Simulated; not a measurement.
# Pt4Al4Ca4, a composed functional: a self-consistent calculation at fixed positions

Program: an electronic-structure code (development build), plane waves with its own PAW datasets. The cell is disordered. It was generated, and needn't be a real material.

## Input

Lengths are in Å, energies in eV and positions fractional. Keys for the starting density, mixing and convergence are left out.

```yaml
crystal:
  lattice:
    - [6.981219, -0.214931, 0.070343]
    - [-1.717179, 6.33692, -0.639999]
    - [0.142645, 1.290591, 6.047771]
  atoms:
    - { symbol: Pt, position: [0.159735, 0.180873, 0.806525] }
    - { symbol: Pt, position: [0.357581, 0.727725, 0.452929] }
    - { symbol: Pt, position: [0.982631, 0.712113, 0.693141] }
    - { symbol: Pt, position: [0.012963, 0.387573, 0.478519] }
    - { symbol: Al, position: [0.902783, 0.357111, 0.958933] }
    - { symbol: Al, position: [0.508933, 0.543409, 0.771748] }
    - { symbol: Al, position: [0.467883, 0.223011, 0.543662] }
    - { symbol: Al, position: [0.242053, 0.397386, 0.138757] }
    - { symbol: Ca, position: [0.734222, 0.999647, 0.716318] }
    - { symbol: Ca, position: [0.993888, 0.976665, 0.271972] }
    - { symbol: Ca, position: [0.314978, 0.834049, 0.984917] }
    - { symbol: Ca, position: [0.659574, 0.547471, 0.200773] }
kpoints:
  mp_grid: { grid: [3, 3, 3], shift: [0.5, 0.5, 0.0] }
magnetization:
  spin_polarized: false
scf:
  occupations: { method: fermi_dirac, width: 0.0312 }
  lower_state_search: "off"
hamiltonian:
  pseudopotentials: { kind: paw }
  xc: { exchange: { slater: 0.16, pbe: 0.84 }, correlation: pbe }
basis:
  ecutwfc: 420
```

## Result

- Free energy: -59209.1716 eV per cell, -4934.0976 eV per atom (its zero depends on the PAW datasets)
- Energy extrapolated to zero smearing: -59209.1603 eV per cell
- Valence electrons: 124
- k-points at the start of the run: 14
- Spin: not polarised

Electrons near each atom are the smooth valence density's integral over a sphere (radii in Å: Pt 1.40, Al 1.40, Ca 1.40). The spheres may overlap, only waves up to 11 Å⁻¹ are summed, and the values aren't ionic charges.

| Atom | Electrons |
|---|---|
| Pt 1 | 17.01 |
| Pt 2 | 16.83 |
| Pt 3 | 16.88 |
| Pt 4 | 16.92 |
| Al 5 | 2.08 |
| Al 6 | 2.05 |
| Al 7 | 1.95 |
| Al 8 | 2.22 |
| Ca 9 | 8.63 |
| Ca 10 | 8.50 |
| Ca 11 | 8.57 |
| Ca 12 | 8.57 |

Long-wave Fourier components of the smooth valence density, as its integral over the cell times exp(-iG·r), in electrons:

| h k l | d, Å | Re | Im |
|---|---|---|---|
| 1 0 0 | 6.672 | 28.0 | -18.9 |
| 0 1 0 | 6.272 | -3.12 | 13.0 |
| 0 0 1 | 6.144 | -21.4 | 17.3 |
| 1 -1 0 | 5.440 | -1.68 | 10.5 |
| 0 1 1 | 4.658 | 17.0 | 3.91 |
| 1 0 1 | 4.657 | -5.77 | 16.2 |
| 1 0 -1 | 4.394 | -15.0 | -14.4 |
| 1 -1 -1 | 4.178 | 13.0 | -17.6 |
| 0 1 -1 | 4.162 | 8.73 | -17.5 |
| 1 1 0 | 4.017 | 0.82 | -17.2 |
| 1 -1 1 | 3.976 | 21.1 | -12.6 |
| 1 1 1 | 3.540 | -11.1 | -22.9 |
| 2 -1 0 | 3.389 | 13.4 | -0.97 |
| 2 0 0 | 3.336 | 10.2 | 0.54 |

This state isn't known to be the ground state.
